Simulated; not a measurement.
# B4COPb6, RPBE: a self-consistent calculation at fixed positions

Program: an electronic-structure code (development build), plane waves with its own PAW datasets. The cell is a known structure type with other elements put in, at an estimated volume. It was generated, and needn't be a real material.

## Input

Lengths are in Å, energies in eV and positions fractional. Keys for the starting density, mixing and convergence are left out.

```yaml
crystal:
  lattice:
    - [5.886307, 3.398463, 2.66987]
    - [-5.886307, 3.398463, 2.66987]
    - [0.0, -6.796927, 2.66987]
  atoms:
    - { symbol: B, position: [0.3011, 0.301, 0.3011] }
    - { symbol: B, position: [0.3183, 0.3183, 0.0671] }
    - { symbol: B, position: [0.0671, 0.3183, 0.3183] }
    - { symbol: B, position: [0.3183, 0.0671, 0.3183] }
    - { symbol: C, position: [0.5047, 0.5046, 0.5047] }
    - { symbol: O, position: [0.6484, 0.6483, 0.6484] }
    - { symbol: Pb, position: [0.11823, 0.11824, 0.79823] }
    - { symbol: Pb, position: [0.79823, 0.11823, 0.11824] }
    - { symbol: Pb, position: [0.11824, 0.79823, 0.11823] }
    - { symbol: Pb, position: [0.5373, 0.5373, 0.0806] }
    - { symbol: Pb, position: [0.0806, 0.5373, 0.5373] }
    - { symbol: Pb, position: [0.5373, 0.0806, 0.5373] }
kpoints:
  mp_grid: { grid: [3, 3, 3], shift: [0.5, 0.5, 0.5] }
magnetization:
  spin_polarized: false
scf:
  occupations: { method: fermi_dirac }
  lower_state_search: "off"
hamiltonian:
  pseudopotentials: { kind: paw }
  xc: rpbe
basis:
  ecutwfc: 420
```

## Result

- Free energy: -72957.7547 eV per cell, -6079.8129 eV per atom (its zero depends on the PAW datasets)
- Energy extrapolated to zero smearing: -72957.6427 eV per cell
- Valence electrons: 106
- k-points at the start of the run: 10
- Spin: not polarised

Electrons near each atom are the smooth valence density's integral over a sphere (radii in Å: B 1.15, C 1.06, O 0.95, Pb 1.40). The spheres may overlap, only waves up to 11 Å⁻¹ are summed, and the values aren't ionic charges.

| Atom | Electrons |
|---|---|
| B 1 | 3.23 |
| B 2 | 3.71 |
| B 3 | 3.71 |
| B 4 | 3.71 |
| C 5 | 4.88 |
| O 6 | 5.99 |
| Pb 7 | 12.30 |
| Pb 8 | 12.30 |
| Pb 9 | 12.30 |
| Pb 10 | 12.33 |
| Pb 11 | 12.33 |
| Pb 12 | 12.33 |

Long-wave Fourier components of the smooth valence density, as its integral over the cell times exp(-iG·r), in electrons:

| h k l | d, Å | Re | Im |
|---|---|---|---|
| 0 0 1 | 6.298 | 1.08 | -8.48 |
| 1 0 0 | 6.298 | 1.08 | -8.48 |
| 0 1 0 | 6.298 | 1.08 | -8.49 |
| 1 0 -1 | 5.886 | 4.71 | 0.00 |
| 0 1 -1 | 5.886 | 4.71 | 0.01 |
| 1 -1 0 | 5.886 | 4.71 | -0.01 |
| 1 1 -1 | 4.301 | 19.3 | 7.20 |
| 1 -1 -1 | 4.301 | 19.3 | -7.20 |
| 1 -1 1 | 4.301 | 19.3 | 7.21 |
| 0 1 1 | 3.728 | 6.30 | 3.66 |
| 1 1 0 | 3.728 | 6.30 | 3.66 |
| 1 0 1 | 3.728 | 6.29 | 3.67 |
| 2 0 -1 | 3.473 | -23.5 | 1.16 |
| 1 0 -2 | 3.473 | -23.5 | -1.16 |

This state isn't known to be the ground state.
